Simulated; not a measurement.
# La4Pb2Be10, r2SCAN: a self-consistent calculation at fixed positions

Program: an electronic-structure code (development build), plane waves with its own PAW datasets. The cell is a known structure type with other elements put in, at an estimated volume. It was generated, and needn't be a real material.

## Input

Lengths are in Å, energies in eV and positions fractional. Keys for the starting density, mixing and convergence are left out.

```yaml
crystal:
  lattice:
    - [4.206726, 0.0, 0.0]
    - [2.103363, -7.774962, 0.0]
    - [0.0, 0.0, -8.470803]
  atoms:
    - { symbol: La, position: [0.7941, 0.4118, 0.75] }
    - { symbol: La, position: [0.2059, 0.5882, 0.25] }
    - { symbol: La, position: [0.0, 0.0, 0.0] }
    - { symbol: La, position: [0.0, 0.0, 0.5] }
    - { symbol: Pb, position: [0.44414, 0.11172, 0.75] }
    - { symbol: Pb, position: [0.55586, 0.88828, 0.25] }
    - { symbol: Be, position: [0.18537, 0.62926, 0.89151] }
    - { symbol: Be, position: [0.81463, 0.37074, 0.39151] }
    - { symbol: Be, position: [0.81463, 0.37074, 0.10849] }
    - { symbol: Be, position: [0.18537, 0.62926, 0.60849] }
    - { symbol: Be, position: [0.34295, 0.3141, 0.98612] }
    - { symbol: Be, position: [0.65705, 0.6859, 0.48612] }
    - { symbol: Be, position: [0.65705, 0.6859, 0.01388] }
    - { symbol: Be, position: [0.34295, 0.3141, 0.51388] }
    - { symbol: Be, position: [0.60411, 0.79178, 0.75] }
    - { symbol: Be, position: [0.39589, 0.20822, 0.25] }
kpoints:
  mp_grid: { grid: [5, 3, 2], shift: [0.0, 0.0, 0.5] }
magnetization:
  spin_polarized: false
scf:
  occupations: { method: fermi_dirac }
  lower_state_search: "off"
hamiltonian:
  pseudopotentials: { kind: paw }
  xc: r2scan
basis:
  ecutwfc: 500
```

## Result

- Free energy: -49833.1026 eV per cell, -3114.5689 eV per atom (its zero depends on the PAW datasets)
- Energy extrapolated to zero smearing: -49832.9878 eV per cell
- Valence electrons: 92
- k-points at the start of the run: 8
- Spin: not polarised

Electrons near each atom are the smooth valence density's integral over a sphere (radii in Å: La 1.40, Pb 1.40, Be 1.31). The spheres may overlap, only waves up to 11 Å⁻¹ are summed, and the values aren't ionic charges.

| Atom | Electrons |
|---|---|
| La 1 | 8.35 |
| La 2 | 8.35 |
| La 3 | 8.29 |
| La 4 | 8.29 |
| Pb 5 | 12.51 |
| Pb 6 | 12.51 |
| Be 7 | 1.72 |
| Be 8 | 1.72 |
| Be 9 | 1.72 |
| Be 10 | 1.72 |
| Be 11 | 1.81 |
| Be 12 | 1.81 |
| Be 13 | 1.81 |
| Be 14 | 1.81 |
| Be 15 | 1.70 |
| Be 16 | 1.70 |

Long-wave Fourier components of the smooth valence density, as its integral over the cell times exp(-iG·r), in electrons:

| h k l | d, Å | Re | Im |
|---|---|---|---|
| 0 1 0 | 7.775 | 15.4 | 0.00 |
| 0 1 1 | 5.728 | 18.5 | 0.00 |
| 0 1 -1 | 5.728 | -18.5 | 0.00 |
| 0 0 2 | 4.235 | -17.0 | 0.00 |
| 1 0 0 | 4.061 | -5.15 | 0.00 |
| 1 1 0 | 4.061 | -5.15 | 0.00 |
| 0 2 0 | 3.888 | 15.2 | 0.00 |
| 0 1 2 | 3.719 | 3.83 | 0.00 |
| 0 1 -2 | 3.719 | 3.83 | 0.00 |
| 1 0 1 | 3.662 | -2.90 | 0.00 |
| 1 0 -1 | 3.662 | 2.90 | 0.00 |
| 1 1 1 | 3.662 | 2.90 | 0.00 |
| 1 1 -1 | 3.662 | -2.90 | 0.00 |
| 0 2 1 | 3.533 | 9.38 | 0.00 |

This state isn't known to be the ground state.
